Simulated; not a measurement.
# Y2Mn3Ni, PBE: a self-consistent calculation at fixed positions

Program: an electronic-structure code (development build), plane waves with its own PAW datasets. The cell is a crystal's, with a point defect. It was generated, and needn't be a real material.

## Input

Lengths are in Å, energies in eV and positions fractional. Keys for the starting density, mixing and convergence are left out.

```yaml
crystal:
  lattice:
    - [0.000894, 3.731306, 3.696233]
    - [3.689793, -0.003398, 3.700525]
    - [3.696293, 3.742097, -0.009897]
  atoms:
    - { symbol: "Y", position: [0.045551, 0.004448, 0.954308] }
    - { symbol: "Y", position: [0.240863, 0.253853, 0.260439] }
    - { symbol: Mn, position: [0.627605, 0.675935, 0.602548] }
    - { symbol: Ni, position: [0.141477, 0.579411, 0.662806] }
    - { symbol: Mn, position: [0.643817, 0.60607, 0.093432] }
    - { symbol: Mn, position: [0.615351, 0.082763, 0.64644] }
kpoints:
  mp_grid: { grid: [4, 4, 4], shift: [0.0, 0.0, 0.5] }
magnetization:
  spin_polarized: false
scf:
  occupations: { method: fermi_dirac }
  lower_state_search: "off"
hamiltonian:
  pseudopotentials: { kind: paw }
  xc: pbe
basis:
  ecutwfc: 420
```

## Result

- Free energy: -25232.5239 eV per cell, -4205.4206 eV per atom (its zero depends on the PAW datasets)
- Energy extrapolated to zero smearing: -25232.3589 eV per cell
- Valence electrons: 85
- k-points at the start of the run: 32
- Spin: not polarised

Electrons near each atom are the smooth valence density's integral over a sphere (radii in Å: Y 1.40, Mn 1.40, Ni 1.38). The spheres may overlap, only waves up to 11 Å⁻¹ are summed, and the values aren't ionic charges.

| Atom | Electrons |
|---|---|
| Y 1 | 9.09 |
| Y 2 | 9.02 |
| Mn 3 | 14.69 |
| Ni 4 | 17.67 |
| Mn 5 | 14.56 |
| Mn 6 | 14.71 |

Long-wave Fourier components of the smooth valence density, as its integral over the cell times exp(-iG·r), in electrons:

| h k l | d, Å | Re | Im |
|---|---|---|---|
| 0 0 1 | 4.296 | -8.59 | 18.5 |
| 0 1 0 | 4.286 | -11.0 | 12.5 |
| 1 1 1 | 4.281 | -7.46 | -17.0 |
| 1 0 0 | 4.279 | -8.30 | 5.36 |
| 1 0 1 | 3.738 | 4.69 | 2.48 |
| 1 1 0 | 3.703 | -10.7 | 0.76 |
| 0 1 1 | 3.693 | -6.74 | -1.43 |
| 0 1 -1 | 2.636 | 9.95 | -2.03 |
| 1 1 2 | 2.630 | 12.1 | -5.50 |
| 2 1 1 | 2.626 | 5.44 | 5.91 |
| 1 -1 0 | 2.624 | 5.92 | 6.65 |
| 1 0 -1 | 2.617 | 5.12 | -0.19 |
| 1 2 1 | 2.613 | 13.3 | 5.83 |
| 1 0 2 | 2.254 | 7.70 | 21.4 |

This state isn't known to be the ground state.
